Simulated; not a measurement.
# Ru2Ce2Si2, PBE: a self-consistent calculation at fixed positions

Program: an electronic-structure code (development build), plane waves with its own PAW datasets. The cell matches entry 1536468 of the Crystallography Open Database, at 1.009 times its volume per atom.

## Input

Lengths are in Å, energies in eV and positions fractional. Keys for the starting density, mixing and convergence are left out.

```yaml
crystal:
  lattice:
    - [4.210157, 0.0, 0.0]
    - [0.0, 4.210157, 0.0]
    - [0.0, 0.0, 6.915611]
  atoms:
    - { symbol: Ru, position: [0.75, 0.25, 0.0] }
    - { symbol: Ru, position: [0.25, 0.75, 0.0] }
    - { symbol: Ce, position: [0.25, 0.25, 0.676] }
    - { symbol: Ce, position: [0.75, 0.75, 0.324] }
    - { symbol: Si, position: [0.25, 0.25, 0.173] }
    - { symbol: Si, position: [0.75, 0.75, 0.827] }
kpoints:
  mp_grid: { grid: [4, 4, 3], shift: [0.0, 0.0, 0.0] }
magnetization:
  spin_polarized: false
scf:
  occupations: { method: fermi_dirac }
  lower_state_search: "off"
hamiltonian:
  pseudopotentials: { kind: paw }
  xc: pbe
basis:
  ecutwfc: 420
```

## Result

- Free energy: -26184.7639 eV per cell, -4364.1273 eV per atom (its zero depends on the PAW datasets)
- Energy extrapolated to zero smearing: -26184.5546 eV per cell
- Valence electrons: 64
- k-points at the start of the run: 12
- Spin: not polarised

Electrons near each atom are the smooth valence density's integral over a sphere (radii in Å: Ru 1.40, Ce 1.40, Si 1.40). The spheres may overlap, only waves up to 11 Å⁻¹ are summed, and the values aren't ionic charges.

| Atom | Electrons |
|---|---|
| Ru 1 | 15.45 |
| Ru 2 | 15.45 |
| Ce 3 | 9.36 |
| Ce 4 | 9.36 |
| Si 5 | 3.79 |
| Si 6 | 3.79 |

Long-wave Fourier components of the smooth valence density, as its integral over the cell times exp(-iG·r), in electrons:

| h k l | d, Å | Re | Im |
|---|---|---|---|
| 0 0 1 | 6.916 | 23.2 | 0.00 |
| 0 1 1 | 3.596 | 7.70 | 0.00 |
| 0 1 -1 | 3.596 | -7.70 | 0.00 |
| 1 0 1 | 3.596 | 7.70 | 0.00 |
| 1 0 -1 | 3.596 | -7.70 | 0.00 |
| 0 0 2 | 3.458 | 12.9 | 0.00 |
| 1 1 0 | 2.977 | 8.15 | 0.00 |
| 1 -1 0 | 2.977 | -8.15 | 0.00 |
| 1 1 1 | 2.734 | 20.3 | 0.00 |
| 1 1 -1 | 2.734 | 20.3 | 0.00 |
| 1 -1 1 | 2.734 | -20.3 | 0.00 |
| 1 -1 -1 | 2.734 | -20.3 | 0.00 |
| 0 1 2 | 2.672 | -6.95 | 0.00 |
| 0 1 -2 | 2.672 | 6.95 | 0.00 |

This state isn't known to be the ground state.
